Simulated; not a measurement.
# As6Sm8, PBEsol: a self-consistent calculation at fixed positions

Program: an electronic-structure code (development build), plane waves with its own PAW datasets. The cell is a known structure type with other elements put in, then strained and with its atoms displaced. It was generated, and needn't be a real material.

## Input

Lengths are in Å, energies in eV and positions fractional. Keys for the starting density, mixing and convergence are left out.

```yaml
crystal:
  lattice:
    - [-4.393262, 4.5337, 4.418116]
    - [4.648531, -4.550099, 4.689784]
    - [4.352724, 4.509561, -4.434515]
  atoms:
    - { symbol: As, position: [0.261089, 0.618884, 0.386896] }
    - { symbol: As, position: [0.410887, 0.25358, 0.664013] }
    - { symbol: As, position: [0.742072, 0.898089, 0.08671] }
    - { symbol: As, position: [0.064364, 0.687592, 0.84409] }
    - { symbol: As, position: [0.707519, 0.423983, 0.296625] }
    - { symbol: As, position: [0.856687, 0.136935, 0.719966] }
    - { symbol: Sm, position: [0.177888, 0.139416, 0.149554] }
    - { symbol: Sm, position: [0.864831, 0.520987, 0.026386] }
    - { symbol: Sm, position: [0.483543, 0.006953, 0.344941] }
    - { symbol: Sm, position: [0.989332, 0.841024, 0.481751] }
    - { symbol: Sm, position: [0.351347, 0.517299, 0.041189] }
    - { symbol: Sm, position: [0.670729, 0.661568, 0.664247] }
    - { symbol: Sm, position: [0.987265, 0.364277, 0.496507] }
    - { symbol: Sm, position: [0.497868, 0.026096, 0.836613] }
kpoints:
  mp_grid: { grid: [3, 3, 3], shift: [0.5, 0.5, 0.5] }
magnetization:
  spin_polarized: false
scf:
  occupations: { method: fermi_dirac }
  lower_state_search: "off"
hamiltonian:
  pseudopotentials: { kind: paw }
  xc: pbesol
basis:
  ecutwfc: 420
```

## Result

- Free energy: -94016.9192 eV per cell, -6715.4942 eV per atom (its zero depends on the PAW datasets)
- Energy extrapolated to zero smearing: -94013.8819 eV per cell
- Valence electrons: 218
- k-points at the start of the run: 14
- Spin: not polarised

Electrons near each atom are the smooth valence density's integral over a sphere (radii in Å: As 1.40, Sm 1.40). The spheres may overlap, only waves up to 11 Å⁻¹ are summed, and the values aren't ionic charges.

| Atom | Electrons |
|---|---|
| As 1 | 14.14 |
| As 2 | 14.12 |
| As 3 | 14.06 |
| As 4 | 14.21 |
| As 5 | 14.30 |
| As 6 | 14.05 |
| Sm 7 | 13.69 |
| Sm 8 | 13.81 |
| Sm 9 | 13.76 |
| Sm 10 | 13.74 |
| Sm 11 | 13.69 |
| Sm 12 | 13.75 |
| Sm 13 | 13.86 |
| Sm 14 | 13.75 |

Long-wave Fourier components of the smooth valence density, as its integral over the cell times exp(-iG·r), in electrons:

| h k l | d, Å | Re | Im |
|---|---|---|---|
| 0 1 0 | 6.582 | -7.94 | 2.57 |
| 0 1 -1 | 6.424 | -1.07 | -1.78 |
| 1 -1 0 | 6.404 | -11.1 | -8.38 |
| 1 0 0 | 6.403 | 4.62 | 10.7 |
| 0 0 1 | 6.348 | -4.72 | 0.91 |
| 1 0 -1 | 6.222 | 5.10 | 0.64 |
| 1 1 -1 | 4.548 | 4.31 | 11.4 |
| 1 -1 1 | 4.521 | 9.48 | 2.86 |
| 1 -1 -1 | 4.495 | 3.66 | 3.42 |
| 0 2 -1 | 3.785 | 1.05 | 19.1 |
| 1 -2 0 | 3.765 | 3.24 | 5.76 |
| 1 1 0 | 3.765 | -17.7 | 14.1 |
| 1 -2 1 | 3.742 | 7.18 | -5.38 |
| 0 1 1 | 3.738 | 2.44 | 14.7 |

This state isn't known to be the ground state.
